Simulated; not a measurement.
# Th2Se6Mn2, a composed functional +U: a self-consistent calculation at fixed positions

Program: an electronic-structure code (development build), plane waves with its own PAW datasets. The cell matches entry 1532577 of the Crystallography Open Database, at 0.988 times its volume per atom.

## Input

Lengths are in Å, energies in eV and positions fractional. Keys for the starting density, mixing and convergence are left out.

```yaml
crystal:
  lattice:
    - [4.013883, 0.0, 0.0]
    - [2.006941, -6.371282, 0.0]
    - [0.0, 0.0, -9.250235]
  atoms:
    - { symbol: Th, position: [0.74907, 0.50186, 0.75] }
    - { symbol: Th, position: [0.25093, 0.49814, 0.25] }
    - { symbol: Se, position: [0.08274, 0.83452, 0.75] }
    - { symbol: Se, position: [0.91726, 0.16548, 0.25] }
    - { symbol: Mn, position: [0.0, 0.0, 0.0] }
    - { symbol: Mn, position: [0.0, 0.0, 0.5] }
    - { symbol: Se, position: [0.35502, 0.28996, 0.94136] }
    - { symbol: Se, position: [0.64498, 0.71004, 0.44136] }
    - { symbol: Se, position: [0.64498, 0.71004, 0.05864] }
    - { symbol: Se, position: [0.35502, 0.28996, 0.55864] }
kpoints:
  mp_grid: { grid: [5, 3, 2], shift: [0.0, 0.5, 0.5] }
magnetization:
  spin_polarized: false
scf:
  occupations: { method: gaussian, width: 0.0543 }
  lower_state_search: "off"
hamiltonian:
  pseudopotentials: { kind: paw }
  xc: { exchange: r2scan, correlation: pbesol }
  hubbard:
    projectors: all-electron-ortho-atomic
    sites: [{ species: Mn, l: d, u_eff: 4.16 }]
basis:
  ecutwfc: 500
```

## Result

- Free energy: -67246.6587 eV per cell, -6724.6659 eV per atom (its zero depends on the PAW datasets)
- Energy extrapolated to zero smearing: -67246.6523 eV per cell
- Valence electrons: 150
- k-points at the start of the run: 8
- Spin: not polarised

Electrons near each atom are the smooth valence density's integral over a sphere (radii in Å: Th 1.40, Se 1.40, Mn 1.40). The spheres may overlap, only waves up to 11 Å⁻¹ are summed, and the values aren't ionic charges.

| Atom | Electrons |
|---|---|
| Th 1 | 8.44 |
| Th 2 | 8.44 |
| Se 3 | 15.24 |
| Se 4 | 15.24 |
| Mn 5 | 14.01 |
| Mn 6 | 14.01 |
| Se 7 | 15.18 |
| Se 8 | 15.18 |
| Se 9 | 15.18 |
| Se 10 | 15.18 |

Eigenvalues of the Hubbard occupation matrices (for one spin):

- Mn 5 3d: 0.09 0.16 0.61 0.98 0.99
- Mn 6 3d: 0.09 0.16 0.61 0.98 0.99

Long-wave Fourier components of the smooth valence density, as its integral over the cell times exp(-iG·r), in electrons:

| h k l | d, Å | Re | Im |
|---|---|---|---|
| 0 1 0 | 6.371 | 9.64 | 0.00 |
| 0 1 1 | 5.247 | -4.79 | 0.00 |
| 0 1 -1 | 5.247 | 4.79 | 0.00 |
| 0 0 2 | 4.625 | 24.1 | 0.00 |
| 1 0 0 | 3.828 | 14.3 | 0.00 |
| 1 1 0 | 3.828 | 14.3 | 0.00 |
| 0 1 2 | 3.743 | 12.4 | 0.00 |
| 0 1 -2 | 3.743 | 12.4 | 0.00 |
| 1 0 1 | 3.537 | 15.8 | 0.00 |
| 1 0 -1 | 3.537 | -15.8 | 0.00 |
| 1 1 1 | 3.537 | -15.8 | 0.00 |
| 1 1 -1 | 3.537 | 15.8 | 0.00 |
| 0 2 0 | 3.186 | -20.9 | 0.00 |
| 0 2 1 | 3.012 | -26.6 | 0.00 |

A later search on this cell and these settings reached a state 17 meV per atom lower, so the state above isn't the ground state.
